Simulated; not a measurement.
# F8H5K2, a composed functional: a self-consistent calculation at fixed positions

Program: an electronic-structure code (development build), plane waves with its own PAW datasets. The cell is a crystal's, with a point defect. It was generated, and needn't be a real material.

## Input

Lengths are in Å, energies in eV and positions fractional. Keys for the starting density, mixing and convergence are left out.

```yaml
crystal:
  lattice:
    - [3.540788, 2.038249, 3.815038]
    - [-3.670791, 2.107824, 3.900075]
    - [-0.004747, -4.168329, 3.86972]
  atoms:
    - { symbol: F, position: [0.561061, 0.944343, 0.231494] }
    - { symbol: F, position: [0.255817, 0.568825, 0.920961] }
    - { symbol: F, position: [0.941899, 0.249934, 0.571146] }
    - { symbol: F, position: [0.410727, 0.0731, 0.759268] }
    - { symbol: F, position: [0.759621, 0.42185, 0.083271] }
    - { symbol: F, position: [0.073956, 0.744701, 0.441221] }
    - { symbol: H, position: [0.45004, 0.03511, 0.240581] }
    - { symbol: H, position: [0.241955, 0.465288, 0.055293] }
    - { symbol: H, position: [0.046595, 0.223787, 0.447632] }
    - { symbol: H, position: [0.763829, 0.529852, 0.973305] }
    - { symbol: H, position: [0.96289, 0.764044, 0.541125] }
    - { symbol: F, position: [0.247213, 0.249345, 0.259188] }
    - { symbol: F, position: [0.747791, 0.769381, 0.759129] }
    - { symbol: K, position: [0.004639, 0.002554, 0.004793] }
    - { symbol: K, position: [0.50643, 0.506912, 0.497247] }
kpoints:
  mp_grid: { grid: [4, 3, 3], shift: [0.0, 0.0, 0.5] }
magnetization:
  spin_polarized: false
scf:
  occupations: { method: fermi_dirac, width: 0.0105 }
  lower_state_search: "off"
hamiltonian:
  pseudopotentials: { kind: paw }
  xc: { exchange: { pbe: 0.19, rpbe: 0.81 }, correlation: pbe }
total_charge: 1
basis:
  ecutwfc: 420
```

## Result

- Free energy: -9639.7248 eV per cell, -642.6483 eV per atom (its zero depends on the PAW datasets)
- Energy extrapolated to zero smearing: -9639.7147 eV per cell
- Valence electrons: 78
- k-points at the start of the run: 19
- Spin: not polarised

Electrons near each atom are the smooth valence density's integral over a sphere (radii in Å: F 0.96, H 0.66, K 1.40). The spheres may overlap, only waves up to 11 Å⁻¹ are summed, and the values aren't ionic charges.

| Atom | Electrons |
|---|---|
| F 1 | 7.00 |
| F 2 | 6.87 |
| F 3 | 6.89 |
| F 4 | 6.35 |
| F 5 | 6.96 |
| F 6 | 6.98 |
| H 7 | 2.16 |
| H 8 | 1.39 |
| H 9 | 1.58 |
| H 10 | 1.77 |
| H 11 | 1.96 |
| F 12 | 6.64 |
| F 13 | 6.46 |
| K 14 | 7.85 |
| K 15 | 7.84 |

Long-wave Fourier components of the smooth valence density, as its integral over the cell times exp(-iG·r), in electrons:

| h k l | d, Å | Re | Im |
|---|---|---|---|
| 0 1 0 | 5.574 | 0.33 | -1.02 |
| 0 0 1 | 5.503 | 0.61 | -1.06 |
| 1 0 0 | 5.410 | 1.35 | -1.80 |
| 0 1 1 | 4.277 | -2.62 | -0.19 |
| 1 1 0 | 4.236 | -2.58 | -1.02 |
| 1 0 1 | 4.224 | -2.74 | 1.99 |
| 1 1 1 | 3.861 | -1.90 | 0.83 |
| 0 1 -1 | 3.634 | 7.95 | 0.02 |
| 1 -1 0 | 3.604 | 5.62 | 0.27 |
| 1 0 -1 | 3.574 | 2.91 | -0.11 |
| 1 -1 1 | 3.024 | -1.95 | 2.26 |
| 1 1 -1 | 3.010 | 0.11 | -0.56 |
| 1 -1 -1 | 3.007 | -0.10 | -1.45 |
| 0 2 0 | 2.787 | 2.64 | -0.19 |

This state isn't known to be the ground state.
